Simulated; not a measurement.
# Sn2Er2Pt4, PBE +U: a self-consistent calculation at fixed positions

Program: an electronic-structure code (development build), plane waves with its own PAW datasets. The cell matches entry 1524782 of the Crystallography Open Database, at 1.001 times its volume per atom.

## Input

Lengths are in Å, energies in eV and positions fractional. Keys for the starting density, mixing and convergence are left out.

```yaml
crystal:
  lattice:
    - [4.49922554, 0.0, 0.0]
    - [-2.24961277, 3.89644135, 0.0]
    - [0.0, 0.0, 8.94143556]
  atoms:
    - { symbol: Sn, position: [0.0, 0.0, 0.0] }
    - { symbol: Sn, position: [0.0, 0.0, 0.5] }
    - { symbol: Er, position: [0.3333, 0.6667, 0.25] }
    - { symbol: Er, position: [0.6666, 0.3333, 0.75] }
    - { symbol: Pt, position: [0.3333, 0.6667, 0.59] }
    - { symbol: Pt, position: [0.6666, 0.3333, 0.09] }
    - { symbol: Pt, position: [0.3333, 0.6667, 0.91] }
    - { symbol: Pt, position: [0.6667, 0.3334, 0.41] }
kpoints:
  mp_grid: { grid: [5, 5, 2], shift: [0.0, 0.0, 0.0] }
magnetization:
  spin_polarized: true
scf:
  occupations: { method: fermi_dirac }
hamiltonian:
  pseudopotentials: { kind: paw }
  xc: pbe
  hubbard:
    projectors: all-electron-ortho-atomic
    sites: [{ species: Er, l: f, u_eff: 5.24 }]
basis:
  ecutwfc: 420
```

## Result

- Free energy: -86321.2507 eV per cell, -10790.1563 eV per atom (its zero depends on the PAW datasets)
- Energy extrapolated to zero smearing: -86321.2069 eV per cell
- Valence electrons: 144
- k-points at the start of the run: 26
- Spin: collinear
- Total spin moment of the cell: about 6.1 μB

Electrons near each atom are the smooth valence density's integral over a sphere (radii in Å: Sn 1.40, Er 1.40, Pt 1.40). The spheres may overlap, only waves up to 11 Å⁻¹ are summed, and the values aren't ionic charges. The spin moments are the program's own, from other spheres that don't overlap.

| Atom | Electrons | Spin moment, μB |
|---|---|---|
| Sn 1 | 12.45 | 0.00 |
| Sn 2 | 12.45 | 0.00 |
| Er 3 | 19.88 | 3.01 |
| Er 4 | 19.88 | 3.01 |
| Pt 5 | 17.10 | -0.01 |
| Pt 6 | 17.10 | -0.01 |
| Pt 7 | 17.10 | -0.01 |
| Pt 8 | 17.10 | -0.01 |

Long-wave Fourier components of the smooth valence density, as its integral over the cell times exp(-iG·r), in electrons:

| h k l | d, Å | Re | Im |
|---|---|---|---|
| 0 0 2 | 4.471 | 10.1 | 0.00 |
| 1 0 0 | 3.896 | -23.5 | -0.01 |
| 1 -1 0 | 3.896 | -23.5 | -0.01 |
| 0 1 0 | 3.896 | -23.4 | 0.00 |
| 1 0 1 | 3.572 | -4.28 | -0.01 |
| 1 0 -1 | 3.572 | 4.26 | 0.00 |
| 1 -1 1 | 3.572 | 4.27 | 0.00 |
| 1 -1 -1 | 3.572 | -4.27 | 0.00 |
| 0 1 1 | 3.572 | 4.28 | 0.00 |
| 0 1 -1 | 3.572 | -4.27 | -0.01 |
| 1 0 2 | 2.937 | 21.1 | 0.01 |
| 1 0 -2 | 2.937 | 21.1 | 0.00 |
| 1 -1 2 | 2.937 | 21.1 | 0.00 |
| 1 -1 -2 | 2.937 | 21.1 | 0.00 |

This state isn't known to be the ground state. An open f shell has many self-consistent states, and a run often ends in a higher one.
